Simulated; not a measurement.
# V2Na2F4O4, PBE +U: a self-consistent calculation at fixed positions

Program: an electronic-structure code (development build), plane waves with its own PAW datasets. The cell is strained, with displaced atoms. It was generated, and needn't be a real material.

## Input

Lengths are in Å, energies in eV and positions fractional. Keys for the starting density, mixing and convergence are left out.

```yaml
crystal:
  lattice:
    - [6.413795, -0.05734925, 0.01482581]
    - [-0.03264108, 3.58143545, -0.1091821]
    - [-2.50670353, -0.1806296, 6.83674731]
  atoms:
    - { symbol: V, position: [0.37394027, 0.22919483, 0.28791152] }
    - { symbol: V, position: [0.65689427, 0.7227342, 0.72540575] }
    - { symbol: Na, position: [0.12446258, 0.24846676, 0.70745625] }
    - { symbol: Na, position: [0.86306145, 0.7699072, 0.29010862] }
    - { symbol: F, position: [0.12723658, 0.2500872, 0.38473644] }
    - { symbol: F, position: [0.87325676, 0.74134023, 0.63818192] }
    - { symbol: F, position: [0.63214642, 0.26751581, 0.27171335] }
    - { symbol: F, position: [0.34524775, 0.74702505, 0.73513532] }
    - { symbol: O, position: [0.59530009, 0.23838499, 0.64064623] }
    - { symbol: O, position: [0.38918062, 0.7430482, 0.35794611] }
    - { symbol: O, position: [0.21568612, 0.25213812, 0.04851543] }
    - { symbol: O, position: [0.78263015, 0.75890346, 0.94379827] }
kpoints:
  mp_grid: { grid: [3, 5, 3], shift: [0.5, 0.0, 0.5] }
magnetization:
  spin_polarized: false
scf:
  occupations: { method: fermi_dirac, width: 0.0432 }
  lower_state_search: "off"
hamiltonian:
  pseudopotentials: { kind: paw }
  xc: pbe
  hubbard:
    projectors: all-electron-ortho-atomic
    sites: [{ species: V, l: d, u_eff: 2.66 }]
basis:
  ecutwfc: 420
```

## Result

- Free energy: -14304.1038 eV per cell, -1192.0087 eV per atom (its zero depends on the PAW datasets)
- Energy extrapolated to zero smearing: -14304.1038 eV per cell
- Valence electrons: 96
- k-points at the start of the run: 23
- Spin: not polarised

Electrons near each atom are the smooth valence density's integral over a sphere (radii in Å: V 1.40, Na 1.40, F 0.96, O 0.95). The spheres may overlap, only waves up to 11 Å⁻¹ are summed, and the values aren't ionic charges.

| Atom | Electrons |
|---|---|
| V 1 | 14.22 |
| V 2 | 14.83 |
| Na 3 | 8.40 |
| Na 4 | 8.31 |
| F 5 | 6.73 |
| F 6 | 6.81 |
| F 7 | 6.80 |
| F 8 | 6.70 |
| O 9 | 5.71 |
| O 10 | 5.72 |
| O 11 | 5.59 |
| O 12 | 5.84 |

Eigenvalues of the Hubbard occupation matrices (for one spin):

- V 1 3d: 0.23 0.30 0.31 0.34 0.39
- V 2 3d: 0.22 0.31 0.31 0.34 0.41

Long-wave Fourier components of the smooth valence density, as its integral over the cell times exp(-iG·r), in electrons:

| h k l | d, Å | Re | Im |
|---|---|---|---|
| 0 0 1 | 6.833 | -16.0 | 1.15 |
| 1 0 0 | 6.024 | -8.61 | 0.50 |
| 1 0 -1 | 5.564 | 12.8 | -1.87 |
| 1 0 1 | 3.903 | -6.86 | 3.31 |
| 0 1 0 | 3.576 | -0.16 | -0.08 |
| 1 0 -2 | 3.538 | 5.85 | -0.82 |
| 0 0 2 | 3.417 | -34.3 | 2.05 |
| 0 1 -1 | 3.250 | 18.5 | 4.09 |
| 2 0 -1 | 3.189 | -24.1 | 3.29 |
| 1 -1 0 | 3.127 | 26.0 | -2.93 |
| 0 1 1 | 3.093 | -17.7 | -0.85 |
| 1 1 -1 | 3.028 | -16.5 | 0.80 |
| 1 1 0 | 3.026 | -23.9 | 0.26 |
| 2 0 0 | 3.012 | -12.9 | 0.33 |

This state isn't known to be the ground state.
